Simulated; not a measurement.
# Pt2Mo, a composed functional: a self-consistent calculation at fixed positions

Program: an electronic-structure code (development build), plane waves with its own PAW datasets. The cell is strained, with displaced atoms. It was generated, and needn't be a real material.

## Input

Lengths are in Å, energies in eV and positions fractional. Keys for the starting density, mixing and convergence are left out.

```yaml
crystal:
  lattice:
    - [0.05007, 0.070662, 3.999168]
    - [2.73347, 0.006221, 0.035156]
    - [1.351033, 4.135663, -1.907576]
  atoms:
    - { symbol: Pt, position: [0.318805, 0.613219, 0.678283] }
    - { symbol: Pt, position: [0.653729, 0.359968, 0.303706] }
    - { symbol: Mo, position: [0.024641, 0.916457, 0.003009] }
kpoints:
  mp_grid: { grid: [5, 7, 4], shift: [0.0, 0.5, 0.0] }
magnetization:
  spin_polarized: false
scf:
  occupations: { method: fermi_dirac, width: 0.0719 }
  lower_state_search: "off"
hamiltonian:
  pseudopotentials: { kind: paw }
  xc: { exchange: pbe, correlation: pbe }
basis:
  ecutwfc: 420
```

## Result

- Free energy: -30002.7750 eV per cell, -10000.9250 eV per atom (its zero depends on the PAW datasets)
- Energy extrapolated to zero smearing: -30002.7594 eV per cell
- Valence electrons: 50
- k-points at the start of the run: 71
- Spin: not polarised

Electrons near each atom are the smooth valence density's integral over a sphere (radii in Å: Pt 1.40, Mo 1.40). The spheres may overlap, only waves up to 11 Å⁻¹ are summed, and the values aren't ionic charges.

| Atom | Electrons |
|---|---|
| Pt 1 | 17.23 |
| Pt 2 | 17.24 |
| Mo 3 | 12.83 |

Long-wave Fourier components of the smooth valence density, as its integral over the cell times exp(-iG·r), in electrons:

| h k l | d, Å | Re | Im |
|---|---|---|---|
| 0 0 1 | 4.166 | -0.41 | -0.79 |
| 1 0 0 | 3.654 | -3.43 | -2.52 |
| 1 0 -1 | 3.554 | -6.30 | -1.68 |
| 0 1 1 | 2.600 | -1.58 | 2.11 |
| 0 1 0 | 2.594 | -7.41 | 2.16 |
| 1 0 1 | 2.319 | 21.2 | 1.31 |
| 1 1 0 | 2.283 | 19.9 | 4.51 |
| 1 0 -2 | 2.244 | 20.0 | -1.00 |
| 1 -1 -1 | 2.230 | 19.1 | -3.96 |
| 0 0 2 | 2.083 | -4.93 | -1.29 |
| 1 1 1 | 2.022 | -3.50 | -0.27 |
| 2 0 -1 | 1.998 | 16.6 | 0.22 |
| 1 1 -1 | 1.982 | 2.23 | 1.41 |
| 1 -1 0 | 1.980 | -0.15 | -2.67 |

This state isn't known to be the ground state.
